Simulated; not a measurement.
# In2ZnNa6, HSE06: a self-consistent calculation at fixed positions

Program: an electronic-structure code (development build), plane waves with its own PAW datasets. The cell is a known structure type with other elements put in, then strained and with its atoms displaced. It was generated, and needn't be a real material.

## Input

Lengths are in Å, energies in eV and positions fractional. Keys for the starting density, mixing and convergence are left out.

```yaml
crystal:
  lattice:
    - [-0.038639, 5.590633, -0.140626]
    - [5.065358, -2.830886, 0.157775]
    - [1.149653, 0.227754, -9.351617]
  atoms:
    - { symbol: In, position: [0.147015, 0.29158, 0.753823] }
    - { symbol: In, position: [0.847276, 0.721668, 0.284345] }
    - { symbol: Zn, position: [0.994939, 0.029843, 0.021319] }
    - { symbol: Na, position: [0.471012, 0.943634, 0.743489] }
    - { symbol: Na, position: [0.496678, 0.07821, 0.274924] }
    - { symbol: Na, position: [0.317094, 0.621793, 0.075255] }
    - { symbol: Na, position: [0.727686, 0.440817, 0.938215] }
    - { symbol: Na, position: [0.170497, 0.322738, 0.384693] }
    - { symbol: Na, position: [0.806843, 0.681044, 0.626983] }
kpoints:
  mp_grid: { grid: [2, 2, 1], shift: [0, 0, 0] }
magnetization:
  spin_polarized: false
scf:
  occupations: { method: fermi_dirac }
hamiltonian:
  pseudopotentials: { kind: paw }
  xc: hse06
basis:
  ecutwfc: 420
```

## Result

The hybrid ran on the mesh above. Its free energy and density were then corrected to a 4×4×2 mesh, by adding the change that a PBE run showed between the two meshes.

- Free energy: -23441.8571 eV per cell, -2604.6508 eV per atom (its zero depends on the PAW datasets)
- Valence electrons: 92
- k-points at the start of the run: 4
- Spin: not polarised

Electrons near each atom are the smooth valence density's integral over a sphere (radii in Å: In 1.40, Zn 1.40, Na 1.40). The spheres may overlap, only waves up to 11 Å⁻¹ are summed, and the values aren't ionic charges.

| Atom | Electrons |
|---|---|
| In 1 | 11.40 |
| In 2 | 11.40 |
| Zn 3 | 11.03 |
| Na 4 | 8.25 |
| Na 5 | 8.27 |
| Na 6 | 8.27 |
| Na 7 | 8.26 |
| Na 8 | 8.25 |
| Na 9 | 8.25 |

Long-wave Fourier components of the smooth valence density, as its integral over the cell times exp(-iG·r), in electrons:

| h k l | d, Å | Re | Im |
|---|---|---|---|
| 0 0 1 | 9.361 | 10.5 | -1.36 |
| 0 1 0 | 5.018 | 0.18 | -0.08 |
| 1 -1 0 | 4.921 | 15.0 | 1.18 |
| 1 0 0 | 4.840 | 9.34 | 0.04 |
| 0 0 2 | 4.681 | -13.9 | 2.90 |
| 0 1 1 | 4.631 | 9.15 | -3.29 |
| 1 0 1 | 4.475 | 3.73 | -1.10 |
| 1 -1 -1 | 4.370 | 4.14 | 4.55 |
| 1 -1 1 | 4.343 | -6.48 | 1.48 |
| 0 1 -1 | 4.241 | -4.40 | 0.59 |
| 1 0 -1 | 4.143 | 0.63 | -0.29 |
| 0 1 2 | 3.618 | 7.89 | -2.58 |
| 1 0 2 | 3.535 | 10.8 | 3.26 |
| 1 -1 -2 | 3.405 | 5.19 | 3.64 |

This state isn't known to be the ground state.
